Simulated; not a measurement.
# BiBa2Sb2, a composed functional: a self-consistent calculation at fixed positions

Program: an electronic-structure code (development build), plane waves with its own PAW datasets. The cell is strained, with displaced atoms. It was generated, and needn't be a real material.

## Input

Lengths are in Å, energies in eV and positions fractional. Keys for the starting density, mixing and convergence are left out.

```yaml
crystal:
  lattice:
    - [-2.51224, 3.943434, 4.733614]
    - [4.89766, -0.053058, -0.020321]
    - [2.427308, 4.014114, -4.829703]
  atoms:
    - { symbol: Bi, position: [0.014602, 0.033655, 0.972389] }
    - { symbol: Ba, position: [0.717274, 0.167574, 0.300126] }
    - { symbol: Ba, position: [0.232776, 0.785888, 0.723152] }
    - { symbol: Sb, position: [0.683799, 0.470696, 0.658732] }
    - { symbol: Sb, position: [0.269467, 0.486261, 0.314091] }
kpoints:
  mp_grid: { grid: [2, 3, 2], shift: [0, 0, 0] }
magnetization:
  spin_polarized: false
scf:
  occupations: { method: fermi_dirac }
hamiltonian:
  pseudopotentials: { kind: paw }
  xc:
    exchange: hjs_pbesol
    correlation: pbesol
    exx: { coeff: 0.216, omega: 0.202 }
basis:
  ecutwfc: 420
```

## Result

The hybrid ran on the mesh above. Its free energy and density were then corrected to a 3×4×3 mesh, by adding the change that a PBEsol run showed between the two meshes.

- Free energy: -36916.3381 eV per cell, -7383.2676 eV per atom (its zero depends on the PAW datasets)
- Valence electrons: 65
- k-points at the start of the run: 8
- Spin: not polarised

Electrons near each atom are the smooth valence density's integral over a sphere (radii in Å: Bi 1.40, Ba 1.40, Sb 1.40). The spheres may overlap, only waves up to 11 Å⁻¹ are summed, and the values aren't ionic charges.

| Atom | Electrons |
|---|---|
| Bi 1 | 12.80 |
| Ba 2 | 7.37 |
| Ba 3 | 7.39 |
| Sb 4 | 13.12 |
| Sb 5 | 13.08 |

Long-wave Fourier components of the smooth valence density, as its integral over the cell times exp(-iG·r), in electrons:

| h k l | d, Å | Re | Im |
|---|---|---|---|
| 0 0 1 | 6.186 | -3.26 | 1.44 |
| 1 0 0 | 6.035 | 5.03 | -2.24 |
| 1 0 -1 | 4.770 | 22.5 | -4.24 |
| 1 -1 -1 | 4.372 | -12.1 | 0.98 |
| 0 1 0 | 4.341 | -7.97 | -4.72 |
| 1 -1 0 | 4.211 | 5.09 | 1.19 |
| 0 1 1 | 4.130 | 11.0 | 1.31 |
| 1 0 1 | 3.977 | 4.78 | -2.02 |
| 0 1 -1 | 3.166 | 21.5 | -1.37 |
| 1 -1 -2 | 3.155 | 27.8 | -2.75 |
| 2 -1 -1 | 3.148 | 15.3 | 0.58 |
| 0 0 2 | 3.093 | -8.75 | 1.93 |
| 1 1 0 | 3.091 | 19.4 | 1.11 |
| 2 0 0 | 3.018 | -13.4 | -8.00 |

This state isn't known to be the ground state.
